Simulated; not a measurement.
# Ru6Lu2Br4, r2SCAN: a self-consistent calculation at fixed positions

Program: an electronic-structure code (development build), plane waves with its own PAW datasets. The cell is disordered. It was generated, and needn't be a real material.

## Input

Lengths are in Å, energies in eV and positions fractional. Keys for the starting density, mixing and convergence are left out.

```yaml
crystal:
  lattice:
    - [6.841981, -0.847392, 0.271443]
    - [0.038228, 7.023311, 0.303845]
    - [0.209529, 1.542636, 6.077398]
  atoms:
    - { symbol: Ru, position: [0.133819, 0.942126, 0.004902] }
    - { symbol: Ru, position: [0.764545, 0.488052, 0.644671] }
    - { symbol: Ru, position: [0.130346, 0.938994, 0.540784] }
    - { symbol: Ru, position: [0.798508, 0.061588, 0.754889] }
    - { symbol: Ru, position: [0.806057, 0.625961, 0.038035] }
    - { symbol: Ru, position: [0.974174, 0.250054, 0.163765] }
    - { symbol: Lu, position: [0.304796, 0.391195, 0.754] }
    - { symbol: Lu, position: [0.497344, 0.238033, 0.264635] }
    - { symbol: Br, position: [0.523528, 0.808687, 0.627407] }
    - { symbol: Br, position: [0.80622, 0.856459, 0.324761] }
    - { symbol: Br, position: [0.471689, 0.686249, 0.252889] }
    - { symbol: Br, position: [0.098839, 0.608862, 0.364097] }
kpoints:
  mp_grid: { grid: [3, 3, 3], shift: [0.5, 0.5, 0.0] }
magnetization:
  spin_polarized: false
scf:
  occupations: { method: gaussian, width: 0.022 }
  lower_state_search: "off"
hamiltonian:
  pseudopotentials: { kind: paw }
  xc: r2scan
basis:
  ecutwfc: 500
```

## Result

- Free energy: -75987.0972 eV per cell, -6332.2581 eV per atom (its zero depends on the PAW datasets)
- Energy extrapolated to zero smearing: -75987.0947 eV per cell
- Valence electrons: 174
- k-points at the start of the run: 14
- Spin: not polarised

Electrons near each atom are the smooth valence density's integral over a sphere (radii in Å: Ru 1.40, Lu 1.40, Br 1.40). The spheres may overlap, only waves up to 11 Å⁻¹ are summed, and the values aren't ionic charges.

| Atom | Electrons |
|---|---|
| Ru 1 | 14.72 |
| Ru 2 | 14.71 |
| Ru 3 | 14.69 |
| Ru 4 | 14.60 |
| Ru 5 | 14.73 |
| Ru 6 | 14.65 |
| Lu 7 | 22.61 |
| Lu 8 | 22.57 |
| Br 9 | 6.19 |
| Br 10 | 6.29 |
| Br 11 | 6.24 |
| Br 12 | 6.22 |

Long-wave Fourier components of the smooth valence density, as its integral over the cell times exp(-iG·r), in electrons:

| h k l | d, Å | Re | Im |
|---|---|---|---|
| 1 0 0 | 6.832 | 9.13 | 2.78 |
| 0 1 0 | 6.673 | -1.32 | -18.3 |
| 0 0 1 | 5.990 | 1.61 | 2.36 |
| 0 1 1 | 5.301 | -5.63 | -10.9 |
| 1 -1 0 | 5.127 | 26.6 | -22.7 |
| 1 0 1 | 4.689 | 16.2 | 9.09 |
| 1 1 0 | 4.485 | 8.98 | 8.11 |
| 1 0 -1 | 4.339 | 7.67 | -1.85 |
| 1 -1 -1 | 4.265 | 27.9 | -13.6 |
| 1 1 1 | 4.116 | -9.69 | -1.89 |
| 0 1 -1 | 3.920 | 4.42 | 5.65 |
| 1 -1 1 | 3.607 | -12.6 | 15.9 |
| 2 0 0 | 3.416 | -10.0 | 8.40 |
| 0 2 1 | 3.367 | -30.2 | 37.2 |

This state isn't known to be the ground state.
